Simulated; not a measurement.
# HgMnO3, HSE06: a self-consistent calculation at fixed positions

Program: an electronic-structure code (development build), plane waves with its own PAW datasets. The cell is a known structure type with other elements put in, at an estimated volume. It was generated, and needn't be a real material.

## Input

Lengths are in Å, energies in eV and positions fractional. Keys for the starting density, mixing and convergence are left out.

```yaml
crystal:
  lattice:
    - [3.773143, 0.0, 0.0]
    - [0.0, 3.773143, 0.0]
    - [0.0, 0.0, 3.86557]
  atoms:
    - { symbol: Hg, position: [0.0, 0.0, 0.0] }
    - { symbol: Mn, position: [0.5, 0.5, 0.525], spin: 4.5 }
    - { symbol: O, position: [0.5, 0.5, 0.072] }
    - { symbol: O, position: [0.5, 0.0, 0.572] }
    - { symbol: O, position: [0.0, 0.5, 0.572] }
kpoints:
  mp_grid: { grid: [3, 3, 3], shift: [0, 0, 0] }
magnetization:
  spin_polarized: true
scf:
  occupations: { method: methfessel_paxton, width: 0.2111 }
hamiltonian:
  pseudopotentials: { kind: paw }
  xc: hse06
basis:
  ecutwfc: 420
```

## Result

The hybrid ran on the mesh above. Its free energy and density were then corrected to a 5×5×5 mesh, by adding the change that a PBE run showed between the two meshes.

- Free energy: -19412.6841 eV per cell, -3882.5368 eV per atom (its zero depends on the PAW datasets)
- Valence electrons: 53
- k-points at the start of the run: 6
- Spin: collinear
- Total spin moment of the cell: about 3.0 μB

Electrons near each atom are the smooth valence density's integral over a sphere (radii in Å: Hg 1.40, Mn 1.40, O 0.95). The spheres may overlap, only waves up to 11 Å⁻¹ are summed, and the values aren't ionic charges. The spin moments are the program's own, from other spheres that don't overlap.

| Atom | Electrons | Spin moment, μB |
|---|---|---|
| Hg 1 | 18.23 | 0.02 |
| Mn 2 | 15.83 | 2.43 |
| O 3 | 5.71 | 0.06 |
| O 4 | 5.72 | 0.01 |
| O 5 | 5.72 | 0.01 |

Long-wave Fourier components of the smooth valence density, as its integral over the cell times exp(-iG·r), in electrons:

| h k l | d, Å | Re | Im |
|---|---|---|---|
| 0 0 1 | 3.866 | -1.21 | 4.01 |
| 0 1 0 | 3.773 | -1.86 | 0.00 |
| 1 0 0 | 3.773 | -1.86 | 0.00 |
| 0 1 1 | 2.700 | 17.0 | 0.41 |
| 0 1 -1 | 2.700 | 17.0 | -0.41 |
| 1 0 1 | 2.700 | 17.0 | 0.41 |
| 1 0 -1 | 2.700 | 17.0 | -0.41 |
| 1 1 0 | 2.668 | 16.5 | 0.00 |
| 1 -1 0 | 2.668 | 16.5 | 0.00 |
| 1 1 1 | 2.196 | 10.2 | -3.24 |
| 1 1 -1 | 2.196 | 10.2 | 3.24 |
| 1 -1 1 | 2.196 | 10.2 | -3.24 |
| 1 -1 -1 | 2.196 | 10.2 | 3.24 |
| 0 0 2 | 1.933 | 19.6 | -9.01 |

This state isn't known to be the ground state.
